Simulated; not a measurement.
# TiFeO2, HSE06: a self-consistent calculation at fixed positions

Program: an electronic-structure code (development build), plane waves with its own PAW datasets. The cell is a known structure type with other elements put in, at an estimated volume. It was generated, and needn't be a real material.

## Input

Lengths are in Å, energies in eV and positions fractional. Keys for the starting density, mixing and convergence are left out.

```yaml
crystal:
  lattice:
    - [0.7732472, -2.94429224, 0.0]
    - [0.0, 1.57368077, -2.60582722]
    - [5.21889202, 2.94429224, 0.0]
  atoms:
    - { symbol: Ti, position: [0.0, 0.0, 0.0], spin: 1.0 }
    - { symbol: Fe, position: [0.5, 0.5, 0.5], spin: 4.0 }
    - { symbol: O, position: [0.11111, 0.88889, 0.33333] }
    - { symbol: O, position: [0.88889, 0.11111, 0.66667] }
kpoints:
  mp_grid: { grid: [4, 4, 2], shift: [0, 0, 0] }
magnetization:
  spin_polarized: true
scf:
  occupations: { method: fermi_dirac }
hamiltonian:
  pseudopotentials: { kind: paw }
  xc: hse06
basis:
  ecutwfc: 420
```

## Result

The hybrid ran on the mesh above. Its free energy and density were then corrected to a 7×7×3 mesh, by adding the change that a PBE run showed between the two meshes.

- Free energy: -8114.1833 eV per cell, -2028.5458 eV per atom (its zero depends on the PAW datasets)
- Valence electrons: 40
- k-points at the start of the run: 14
- Spin: collinear
- Total spin moment of the cell: about 4.9 μB

Electrons near each atom are the smooth valence density's integral over a sphere (radii in Å: Ti 1.40, Fe 1.40, O 0.95). The spheres may overlap, only waves up to 11 Å⁻¹ are summed, and the values aren't ionic charges. The spin moments are the program's own, from other spheres that don't overlap.

| Atom | Electrons | Spin moment, μB |
|---|---|---|
| Ti 1 | 11.25 | 0.62 |
| Fe 2 | 16.01 | 3.79 |
| O 3 | 5.86 | 0.18 |
| O 4 | 5.86 | 0.18 |

Long-wave Fourier components of the smooth valence density, as its integral over the cell times exp(-iG·r), in electrons:

| h k l | d, Å | Re | Im |
|---|---|---|---|
| 0 0 1 | 5.729 | -9.63 | 0.00 |
| 0 0 2 | 2.864 | 13.6 | 0.00 |
| 1 -1 -1 | 2.606 | 2.28 | 0.00 |
| 0 1 0 | 2.606 | 2.28 | 0.00 |
| 1 0 0 | 2.606 | 2.28 | 0.00 |
| 0 1 1 | 2.520 | 17.7 | 0.00 |
| 1 0 -1 | 2.520 | 17.7 | 0.00 |
| 1 -1 0 | 2.520 | 17.7 | 0.00 |
| 1 -1 -2 | 2.247 | 8.12 | 0.00 |
| 0 1 -1 | 2.247 | 8.12 | 0.00 |
| 1 0 1 | 2.247 | 8.12 | 0.00 |
| 0 1 2 | 2.092 | -9.79 | 0.00 |
| 1 -1 1 | 2.092 | -9.79 | 0.00 |
| 1 0 -2 | 2.092 | -9.79 | 0.00 |

This state isn't known to be the ground state. A hybrid can settle in a wrong state on a partly filled d or f shell, so these values are doubtful.
